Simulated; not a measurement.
# Se2ZrCu, a composed functional: a self-consistent calculation at fixed positions

Program: an electronic-structure code (development build), plane waves with its own PAW datasets. The cell is a known structure type with other elements put in, then strained and with its atoms displaced. It was generated, and needn't be a real material.

## Input

Lengths are in Å, energies in eV and positions fractional. Keys for the starting density, mixing and convergence are left out.

```yaml
crystal:
  lattice:
    - [3.75068, 0.124205, -0.071918]
    - [-1.767775, 3.284403, 0.129028]
    - [-1.965804, 1.242159, 6.747397]
  atoms:
    - { symbol: Se, position: [0.314046, 0.780501, 0.795995] }
    - { symbol: Zr, position: [0.039149, 0.97039, 0.01388] }
    - { symbol: Cu, position: [0.152687, 0.855545, 0.432642], spin: 1.0 }
    - { symbol: Se, position: [0.74741, 0.300905, 0.218304] }
kpoints:
  mp_grid: { grid: [3, 3, 2], shift: [0, 0, 0] }
magnetization:
  spin_polarized: true
scf:
  occupations: { method: fermi_dirac }
hamiltonian:
  pseudopotentials: { kind: paw }
  xc: { exchange: pbe, correlation: pbe, exx: { coeff: 0.157 } }
basis:
  ecutwfc: 420
```

## Result

The hybrid ran on the mesh above. Its free energy and density were then corrected to a 5×6×3 mesh, by adding the change that a PBE run showed between the two meshes.

- Free energy: -21752.2733 eV per cell, -5438.0683 eV per atom (its zero depends on the PAW datasets)
- Valence electrons: 63
- k-points at the start of the run: 10
- Spin: collinear
- Total spin moment of the cell: about 0.1 μB

Electrons near each atom are the smooth valence density's integral over a sphere (radii in Å: Se 1.40, Zr 1.40, Cu 1.40). The spheres may overlap, only waves up to 11 Å⁻¹ are summed, and the values aren't ionic charges. The spin moments are the program's own, from other spheres that don't overlap.

| Atom | Electrons | Spin moment, μB |
|---|---|---|
| Se 1 | 15.30 | 0.00 |
| Zr 2 | 10.27 | 0.04 |
| Cu 3 | 18.41 | 0.01 |
| Se 4 | 15.42 | 0.00 |

Long-wave Fourier components of the smooth valence density, as its integral over the cell times exp(-iG·r), in electrons:

| h k l | d, Å | Re | Im |
|---|---|---|---|
| 0 0 1 | 6.668 | 0.85 | -8.48 |
| 0 0 2 | 3.334 | -3.89 | 12.1 |
| 1 0 0 | 3.311 | 10.4 | -13.1 |
| 0 1 0 | 3.261 | 14.2 | 13.5 |
| 0 1 1 | 3.222 | -18.7 | -7.30 |
| 1 0 -1 | 3.194 | -19.0 | 17.1 |
| 1 -1 -1 | 3.166 | 16.4 | 9.19 |
| 1 -1 0 | 2.973 | -19.7 | -17.7 |
| 1 0 1 | 2.780 | 11.0 | 0.99 |
| 1 -1 -2 | 2.759 | 12.2 | -4.10 |
| 0 1 -1 | 2.704 | 11.6 | -9.03 |
| 0 1 2 | 2.639 | -5.27 | 16.4 |
| 1 0 -2 | 2.583 | -3.78 | -12.9 |
| 1 -1 1 | 2.415 | -7.06 | 10.5 |

This state isn't known to be the ground state.
